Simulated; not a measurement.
# Ge2Al2Nd, r2SCAN: a self-consistent calculation at fixed positions

Program: an electronic-structure code (development build), plane waves with its own PAW datasets. The cell is a slab in vacuum. It was generated, and needn't be a real material.

## Input

Lengths are in Å, energies in eV and positions fractional. Keys for the starting density, mixing and convergence are left out.

```yaml
crystal:
  lattice:
    - [4.459608, 0.0, 0.0]
    - [-0.128653, 6.792219, 0.0]
    - [0.0, 0.0, 19.54155921]
  atoms:
    - { symbol: Ge, position: [0.769772, 0.232307, 0.56013101] }
    - { symbol: Ge, position: [0.756234, 0.726862, 0.43497041] }
    - { symbol: Al, position: [0.764324, 0.595132, 0.56502959] }
    - { symbol: Al, position: [0.746953, 0.342185, 0.43679723] }
    - { symbol: Nd, position: [0.260958, 0.976292, 0.50056454] }
kpoints:
  mp_grid: { grid: [4, 3, 1], shift: [0.0, 0.0, 0.0] }
magnetization:
  spin_polarized: false
scf:
  occupations: { method: fermi_dirac }
  lower_state_search: standard
hamiltonian:
  pseudopotentials: { kind: paw }
  xc: r2scan
efield:
  axis: 3
  dipole_correction: true
basis:
  ecutwfc: 500
```

## Result

- Free energy: -17026.0239 eV per cell, -3405.2048 eV per atom (its zero depends on the PAW datasets)
- Energy extrapolated to zero smearing: -17025.7991 eV per cell
- Valence electrons: 48
- k-points at the start of the run: 7
- Spin: not polarised

Electrons near each atom are the smooth valence density's integral over a sphere (radii in Å: Ge 1.40, Al 1.40, Nd 1.40). The spheres may overlap, only waves up to 11 Å⁻¹ are summed, and the values aren't ionic charges.

| Atom | Electrons |
|---|---|
| Ge 1 | 12.92 |
| Ge 2 | 12.79 |
| Al 3 | 1.81 |
| Al 4 | 1.82 |
| Nd 5 | 11.45 |

Long-wave Fourier components of the smooth valence density, as its integral over the cell times exp(-iG·r), in electrons:

| h k l | d, Å | Re | Im |
|---|---|---|---|
| 0 0 1 | 19.542 | -44.5 | -0.32 |
| 0 0 2 | 9.771 | 35.2 | 0.45 |
| 0 1 0 | 6.792 | 8.07 | 1.05 |
| 0 0 3 | 6.514 | -22.8 | -0.30 |
| 0 1 1 | 6.416 | 0.41 | 0.13 |
| 0 1 -1 | 6.416 | -16.9 | -2.02 |
| 0 1 2 | 5.577 | -7.08 | -1.33 |
| 0 1 -2 | 5.577 | 24.3 | 2.61 |
| 0 0 4 | 4.885 | 10.1 | -0.15 |
| 0 1 3 | 4.701 | 11.0 | 2.29 |
| 0 1 -3 | 4.701 | -28.8 | -2.77 |
| 1 0 0 | 4.459 | 1.35 | 16.6 |
| 1 0 1 | 4.347 | -0.84 | -14.1 |
| 1 0 -1 | 4.347 | -1.55 | -14.9 |

This state isn't known to be the ground state.
